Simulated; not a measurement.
# Al4Sr, PBE: a self-consistent calculation at fixed positions

Program: an electronic-structure code (development build), plane waves with its own PAW datasets. The cell is disordered. It was generated, and needn't be a real material.

## Input

Lengths are in Å, energies in eV and positions fractional. Keys for the starting density, mixing and convergence are left out.

```yaml
crystal:
  lattice:
    - [5.753958, 0.314452, 0.218418]
    - [-0.930358, 4.293204, 1.030422]
    - [-0.113578, 0.84725, 5.308933]
  atoms:
    - { symbol: Al, position: [0.826405, 0.979904, 0.839387] }
    - { symbol: Al, position: [0.503243, 0.387114, 0.634329] }
    - { symbol: Al, position: [0.355501, 0.735457, 0.908756] }
    - { symbol: Al, position: [0.600872, 0.083544, 0.245765] }
    - { symbol: Sr, position: [0.044202, 0.709892, 0.424211] }
kpoints:
  mp_grid: { grid: [3, 5, 4], shift: [0.5, 0.0, 0.5] }
magnetization:
  spin_polarized: false
scf:
  occupations: { method: fermi_dirac }
  lower_state_search: "off"
hamiltonian:
  pseudopotentials: { kind: paw }
  xc: pbe
basis:
  ecutwfc: 420
```

## Result

- Free energy: -5693.2561 eV per cell, -1138.6512 eV per atom (its zero depends on the PAW datasets)
- Energy extrapolated to zero smearing: -5693.2085 eV per cell
- Valence electrons: 22
- k-points at the start of the run: 30
- Spin: not polarised

Electrons near each atom are the smooth valence density's integral over a sphere (radii in Å: Al 1.40, Sr 1.40). The spheres may overlap, only waves up to 11 Å⁻¹ are summed, and the values aren't ionic charges.

| Atom | Electrons |
|---|---|
| Al 1 | 1.92 |
| Al 2 | 1.94 |
| Al 3 | 1.90 |
| Al 4 | 1.82 |
| Sr 5 | 8.10 |

Long-wave Fourier components of the smooth valence density, as its integral over the cell times exp(-iG·r), in electrons:

| h k l | d, Å | Re | Im |
|---|---|---|---|
| 1 0 0 | 5.684 | 3.60 | -0.71 |
| 0 0 1 | 4.955 | -5.08 | -1.32 |
| 0 1 0 | 4.115 | -0.29 | 6.04 |
| 0 1 1 | 4.024 | 4.52 | -3.80 |
| 1 0 1 | 3.908 | -5.13 | -1.27 |
| 1 -1 0 | 3.635 | -3.23 | -3.92 |
| 1 0 -1 | 3.583 | -3.92 | 3.54 |
| 1 -1 -1 | 3.438 | 4.18 | 2.77 |
| 1 1 1 | 3.150 | 2.23 | -3.58 |
| 1 1 0 | 3.096 | 0.94 | 5.82 |
| 2 0 0 | 2.842 | 3.77 | -1.98 |
| 0 1 -1 | 2.694 | -0.53 | -3.47 |
| 0 1 2 | 2.618 | -4.15 | 1.80 |
| 1 -1 1 | 2.597 | 0.00 | 4.29 |

This state isn't known to be the ground state.
